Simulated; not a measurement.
# GaAg, BLYP: a self-consistent calculation at fixed positions

Program: an electronic-structure code (development build), plane waves with its own PAW datasets. The cell matches entry 1509342 of the Crystallography Open Database, at 0.971 times its volume per atom.

## Input

Lengths are in Å, energies in eV and positions fractional. Keys for the starting density, mixing and convergence are left out.

```yaml
crystal:
  lattice:
    - [3.140284, 0.0, 0.0]
    - [0.0, 3.140284, 0.0]
    - [0.0, 0.0, 3.140284]
  atoms:
    - { symbol: Ga, position: [0.5, 0.5, 0.5] }
    - { symbol: Ag, position: [0.0, 0.0, 0.0] }
kpoints:
  mp_grid: { grid: [6, 6, 6], shift: [0.5, 0.5, 0.5] }
magnetization:
  spin_polarized: false
scf:
  occupations: { method: fermi_dirac, width: 0.0161 }
  lower_state_search: "off"
hamiltonian:
  pseudopotentials: { kind: paw }
  xc: blyp
basis:
  ecutwfc: 420
```

## Result

- Free energy: -11397.8642 eV per cell, -5698.9321 eV per atom (its zero depends on the PAW datasets)
- Energy extrapolated to zero smearing: -11397.8642 eV per cell
- Valence electrons: 32
- k-points at the start of the run: 10
- Spin: not polarised

Electrons near each atom are the smooth valence density's integral over a sphere (radii in Å: Ga 1.40, Ag 1.40). The spheres may overlap, only waves up to 11 Å⁻¹ are summed, and the values aren't ionic charges.

| Atom | Electrons |
|---|---|
| Ga 1 | 12.27 |
| Ag 2 | 18.28 |

Long-wave Fourier components of the smooth valence density, as its integral over the cell times exp(-iG·r), in electrons:

| h k l | d, Å | Re | Im |
|---|---|---|---|
| 0 0 1 | 3.140 | 3.71 | 0.00 |
| 0 1 0 | 3.140 | 3.71 | 0.00 |
| 1 0 0 | 3.140 | 3.71 | 0.00 |
| 0 1 1 | 2.220 | 17.0 | 0.00 |
| 0 1 -1 | 2.220 | 17.0 | 0.00 |
| 1 0 1 | 2.220 | 17.0 | 0.00 |
| 1 0 -1 | 2.220 | 17.0 | 0.00 |
| 1 1 0 | 2.220 | 17.0 | 0.00 |
| 1 -1 0 | 2.220 | 17.0 | 0.00 |
| 1 1 1 | 1.813 | 0.81 | 0.00 |
| 1 1 -1 | 1.813 | 0.81 | 0.00 |
| 1 -1 1 | 1.813 | 0.81 | 0.00 |
| 1 -1 -1 | 1.813 | 0.81 | 0.00 |
| 0 0 2 | 1.570 | 11.1 | 0.00 |

This state isn't known to be the ground state.
